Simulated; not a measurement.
# Sb3CuHf2CaB6, PBE: a self-consistent calculation at fixed positions

Program: an electronic-structure code (development build), plane waves with its own PAW datasets. The cell is a stack of two films. It was generated, and needn't be a real material.

## Input

Lengths are in Å, energies in eV and positions fractional. Keys for the starting density, mixing and convergence are left out.

```yaml
crystal:
  lattice:
    - [3.842062, -0.009698, -0.024753]
    - [-0.009698, 3.97566, 0.039842]
    - [-0.080528, 0.129616, 13.170781]
  atoms:
    - { symbol: Sb, position: [0.711366, 0.273337, 0.299445] }
    - { symbol: Cu, position: [0.266721, 0.768879, 0.313669] }
    - { symbol: Hf, position: [0.733562, 0.766398, 0.481158] }
    - { symbol: Hf, position: [0.226962, 0.268188, 0.143652] }
    - { symbol: Sb, position: [0.755694, 0.760016, 0.074672] }
    - { symbol: Sb, position: [0.20816, 0.312404, 0.547956] }
    - { symbol: Ca, position: [0.108829, 0.498811, 0.758173] }
    - { symbol: B, position: [0.274967, 0.928685, 0.92336] }
    - { symbol: B, position: [0.904055, 0.96125, 0.930588] }
    - { symbol: B, position: [0.614347, 0.66451, 0.92266] }
    - { symbol: B, position: [0.595637, 0.249469, 0.926922] }
    - { symbol: B, position: [0.607674, 0.971024, 0.822323] }
    - { symbol: B, position: [0.60988, 0.973669, 0.681979] }
kpoints:
  mp_grid: { grid: [5, 5, 2], shift: [0.5, 0.5, 0.0] }
magnetization:
  spin_polarized: false
scf:
  occupations: { method: fermi_dirac }
  lower_state_search: "off"
hamiltonian:
  pseudopotentials: { kind: paw }
  xc: pbe
basis:
  ecutwfc: 420
```

## Result

- Free energy: -60269.9381 eV per cell, -4636.1491 eV per atom (its zero depends on the PAW datasets)
- Energy extrapolated to zero smearing: -60269.8419 eV per cell
- Valence electrons: 144
- k-points at the start of the run: 26
- Spin: not polarised

Electrons near each atom are the smooth valence density's integral over a sphere (radii in Å: Sb 1.40, Cu 1.40, Hf 1.40, Ca 1.40, B 1.15). The spheres may overlap, only waves up to 11 Å⁻¹ are summed, and the values aren't ionic charges.

| Atom | Electrons |
|---|---|
| Sb 1 | 13.32 |
| Cu 2 | 18.57 |
| Hf 3 | 23.93 |
| Hf 4 | 24.04 |
| Sb 5 | 13.56 |
| Sb 6 | 13.30 |
| Ca 7 | 8.49 |
| B 8 | 3.64 |
| B 9 | 4.04 |
| B 10 | 3.78 |
| B 11 | 3.41 |
| B 12 | 3.21 |
| B 13 | 2.44 |

Long-wave Fourier components of the smooth valence density, as its integral over the cell times exp(-iG·r), in electrons:

| h k l | d, Å | Re | Im |
|---|---|---|---|
| 0 0 1 | 13.168 | -11.2 | -36.2 |
| 0 0 2 | 6.584 | 7.27 | -5.71 |
| 0 0 3 | 4.389 | -19.2 | -5.29 |
| 0 1 0 | 3.975 | -3.75 | 7.84 |
| 1 0 0 | 3.842 | 0.35 | -5.57 |
| 0 1 1 | 3.826 | 0.86 | -17.7 |
| 0 1 -1 | 3.785 | 4.69 | -12.7 |
| 1 0 -1 | 3.700 | 10.4 | -12.6 |
| 1 0 1 | 3.676 | -7.03 | -3.96 |
| 0 1 2 | 3.433 | -20.8 | 24.2 |
| 0 1 -2 | 3.373 | 30.7 | 12.2 |
| 1 0 -2 | 3.336 | 13.7 | 34.6 |
| 1 0 2 | 3.300 | -15.7 | 18.3 |
| 0 0 4 | 3.292 | 6.42 | -20.3 |

This state isn't known to be the ground state.
